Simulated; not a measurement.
# Ga4Sn2Er, r2SCAN +U: a self-consistent calculation at fixed positions

Program: an electronic-structure code (development build), plane waves with its own PAW datasets. The cell is a known structure type with other elements put in, then strained and with its atoms displaced. It was generated, and needn't be a real material.

## Input

Lengths are in Å, energies in eV and positions fractional. Keys for the starting density, mixing and convergence are left out.

```yaml
crystal:
  lattice:
    - [0.074081, 0.145874, 5.650584]
    - [3.635482, -3.521615, 2.781284]
    - [3.43923, 3.399444, -2.690464]
  atoms:
    - { symbol: Ga, position: [0.313329, 0.002922, 0.601602] }
    - { symbol: Ga, position: [0.306663, 0.393466, 0.011864] }
    - { symbol: Ga, position: [0.704926, 0.99605, 0.40081] }
    - { symbol: Ga, position: [0.709799, 0.607923, 0.029014] }
    - { symbol: Sn, position: [0.757229, 0.503486, 0.504599] }
    - { symbol: Sn, position: [0.246365, 0.500627, 0.507655] }
    - { symbol: Er, position: [0.999572, 0.997217, 0.001782], spin: 3.0 }
kpoints:
  mp_grid: { grid: [4, 4, 4], shift: [0.0, 0.5, 0.5] }
magnetization:
  spin_polarized: true
scf:
  occupations: { method: fermi_dirac, width: 0.0388 }
hamiltonian:
  pseudopotentials: { kind: paw }
  xc: r2scan
  hubbard:
    projectors: all-electron-ortho-atomic
    sites: [{ species: Er, l: f, u: 3.28, j: 0.98 }]
basis:
  ecutwfc: 500
```

## Result

- Free energy: -39338.3858 eV per cell, -5619.7694 eV per atom (its zero depends on the PAW datasets)
- Energy extrapolated to zero smearing: -39338.3789 eV per cell
- Valence electrons: 102
- k-points at the start of the run: 32
- Spin: collinear
- Total spin moment of the cell: about 3.2 μB

Electrons near each atom are the smooth valence density's integral over a sphere (radii in Å: Ga 1.40, Sn 1.40, Er 1.40). The spheres may overlap, only waves up to 11 Å⁻¹ are summed, and the values aren't ionic charges. The spin moments are the program's own, from other spheres that don't overlap.

| Atom | Electrons | Spin moment, μB |
|---|---|---|
| Ga 1 | 12.02 | 0.00 |
| Ga 2 | 12.06 | 0.00 |
| Ga 3 | 12.07 | 0.00 |
| Ga 4 | 12.09 | 0.00 |
| Sn 5 | 12.37 | 0.00 |
| Sn 6 | 12.37 | 0.00 |
| Er 7 | 19.70 | 3.07 |

Eigenvalues of the Hubbard occupation matrices (spin up; spin down):

- Er 7 4f: 1.00 1.00 1.00 1.00 1.00 1.00 1.00; 0.01 0.01 0.01 1.00 1.00 1.00 1.00

Long-wave Fourier components of the smooth valence density, as its integral over the cell times exp(-iG·r), in electrons:

| h k l | d, Å | Re | Im |
|---|---|---|---|
| 0 1 0 | 5.086 | 0.78 | 0.76 |
| 0 0 1 | 4.908 | 0.06 | -2.05 |
| 1 0 0 | 4.523 | 4.63 | 0.80 |
| 1 1 0 | 4.470 | 1.18 | 1.24 |
| 1 0 -1 | 4.353 | 2.82 | -0.05 |
| 1 1 -1 | 4.300 | 6.09 | 0.34 |
| 0 1 1 | 3.535 | 3.79 | 1.17 |
| 0 1 -1 | 3.528 | 1.97 | -1.23 |
| 1 -1 0 | 2.828 | 22.4 | -0.56 |
| 2 1 -1 | 2.822 | 33.5 | -1.03 |
| 1 0 1 | 2.795 | 23.3 | -0.25 |
| 1 2 0 | 2.789 | 22.8 | -0.09 |
| 1 -1 -1 | 2.786 | 23.6 | 1.47 |
| 1 1 1 | 2.784 | 21.5 | 0.52 |

This state isn't known to be the ground state. An open f shell has many self-consistent states, and a run often ends in a higher one.
